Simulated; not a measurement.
# SrB6, a composed functional: a self-consistent calculation at fixed positions

Program: an electronic-structure code (development build), plane waves with its own PAW datasets. The cell is disordered. It was generated, and needn't be a real material.

## Input

Lengths are in Å, energies in eV and positions fractional. Keys for the starting density, mixing and convergence are left out.

```yaml
crystal:
  lattice:
    - [4.783538, -0.106408, -0.47766]
    - [0.29247, 4.437642, -0.006988]
    - [-0.606111, -0.327246, 3.559418]
  atoms:
    - { symbol: Sr, position: [0.932332, 0.79761, 0.000392] }
    - { symbol: B, position: [0.627637, 0.327978, 0.004939] }
    - { symbol: B, position: [0.209346, 0.282564, 0.976357] }
    - { symbol: B, position: [0.986675, 0.380725, 0.466251] }
    - { symbol: B, position: [0.434687, 0.530888, 0.396936] }
    - { symbol: B, position: [0.679913, 0.127572, 0.455914] }
    - { symbol: B, position: [0.30815, 0.11415, 0.525483] }
kpoints:
  mp_grid: { grid: [4, 4, 5], shift: [0.5, 0.5, 0.5] }
magnetization:
  spin_polarized: false
scf:
  occupations: { method: methfessel_paxton, width: 0.0833 }
  lower_state_search: "off"
hamiltonian:
  pseudopotentials: { kind: paw }
  xc: { exchange: r2scan, correlation: pbe }
basis:
  ecutwfc: 500
```

## Result

- Free energy: -4485.7812 eV per cell, -640.8259 eV per atom (its zero depends on the PAW datasets)
- Energy extrapolated to zero smearing: -4485.7810 eV per cell
- Valence electrons: 28
- k-points at the start of the run: 40
- Spin: not polarised

Electrons near each atom are the smooth valence density's integral over a sphere (radii in Å: Sr 1.40, B 1.15). The spheres may overlap, only waves up to 11 Å⁻¹ are summed, and the values aren't ionic charges.

| Atom | Electrons |
|---|---|
| Sr 1 | 8.45 |
| B 2 | 2.78 |
| B 3 | 2.86 |
| B 4 | 2.84 |
| B 5 | 2.58 |
| B 6 | 2.91 |
| B 7 | 2.87 |

Long-wave Fourier components of the smooth valence density, as its integral over the cell times exp(-iG·r), in electrons:

| h k l | d, Å | Re | Im |
|---|---|---|---|
| 1 0 0 | 4.640 | 3.96 | 1.65 |
| 0 1 0 | 4.423 | 0.06 | -1.15 |
| 0 0 1 | 3.483 | 2.69 | -1.30 |
| 1 1 0 | 3.230 | -1.07 | 5.33 |
| 1 0 -1 | 3.214 | 4.19 | 1.46 |
| 1 -1 0 | 3.174 | 3.19 | -3.58 |
| 0 1 -1 | 2.872 | 0.46 | 3.47 |
| 1 1 -1 | 2.732 | -0.47 | 5.51 |
| 0 1 1 | 2.619 | 0.42 | 4.32 |
| 1 0 1 | 2.493 | 3.62 | 1.92 |
| 1 -1 -1 | 2.485 | 3.11 | -3.68 |
| 2 0 0 | 2.320 | 1.54 | 1.91 |
| 1 -1 1 | 2.228 | 3.18 | -2.77 |
| 2 0 -1 | 2.213 | 1.04 | 1.26 |

This state isn't known to be the ground state.
